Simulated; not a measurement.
# Ag2GdIn, r2SCAN: a self-consistent calculation at fixed positions

Program: an electronic-structure code (development build), plane waves with its own PAW datasets. The cell is a slab in vacuum. It was generated, and needn't be a real material.

## Input

Lengths are in Å, energies in eV and positions fractional. Keys for the starting density, mixing and convergence are left out.

```yaml
crystal:
  lattice:
    - [7.068329, 0.0, 0.0]
    - [0.094767, -4.883017, 0.0]
    - [0.0, 0.0, 17.21013065]
  atoms:
    - { symbol: Ag, position: [0.541657, 0.761758, 0.50610485] }
    - { symbol: Ag, position: [0.991309, 0.759845, 0.49739625] }
    - { symbol: Gd, position: [0.247495, 0.310884, 0.49389515] }
    - { symbol: In, position: [0.758263, 0.315472, 0.49447648] }
kpoints:
  mp_grid: { grid: [3, 4, 1], shift: [0.0, 0.0, 0.0] }
magnetization:
  spin_polarized: true
scf:
  occupations: { method: fermi_dirac }
hamiltonian:
  pseudopotentials: { kind: paw }
  xc: r2scan
efield:
  axis: 3
  dipole_correction: true
  amplitude: 0.231
basis:
  ecutwfc: 500
```

## Result

- Free energy: -30163.0193 eV per cell, -7540.7548 eV per atom (its zero depends on the PAW datasets)
- Energy extrapolated to zero smearing: -30162.9591 eV per cell
- Valence electrons: 69
- k-points at the start of the run: 7
- Spin: collinear
- Total spin moment of the cell: about 8.3 μB

Electrons near each atom are the smooth valence density's integral over a sphere (radii in Å: Ag 1.40, Gd 1.40, In 1.40). The spheres may overlap, only waves up to 11 Å⁻¹ are summed, and the values aren't ionic charges. The spin moments are the program's own, from other spheres that don't overlap.

| Atom | Electrons | Spin moment, μB |
|---|---|---|
| Ag 1 | 18.03 | 0.02 |
| Ag 2 | 18.05 | 0.02 |
| Gd 3 | 15.54 | 7.16 |
| In 4 | 11.40 | 0.06 |

Long-wave Fourier components of the smooth valence density, as its integral over the cell times exp(-iG·r), in electrons:

| h k l | d, Å | Re | Im |
|---|---|---|---|
| 0 0 1 | 17.210 | -67.8 | -0.75 |
| 0 0 2 | 8.605 | 64.3 | 1.37 |
| 1 0 0 | 7.067 | 1.44 | 1.45 |
| 1 0 1 | 6.537 | -1.75 | -2.37 |
| 1 0 -1 | 6.537 | -1.09 | -0.44 |
| 0 0 3 | 5.737 | -59.4 | -1.82 |
| 1 0 2 | 5.461 | 2.02 | 3.13 |
| 1 0 -2 | 5.461 | 0.71 | -0.57 |
| 0 1 0 | 4.883 | -7.07 | 10.1 |
| 0 1 1 | 4.698 | 5.82 | -9.68 |
| 0 1 -1 | 4.698 | 8.10 | -10.4 |
| 1 0 3 | 4.454 | -2.22 | -3.71 |
| 1 0 -3 | 4.454 | -0.36 | 1.46 |
| 0 0 4 | 4.303 | 53.6 | 2.10 |

This state isn't known to be the ground state.
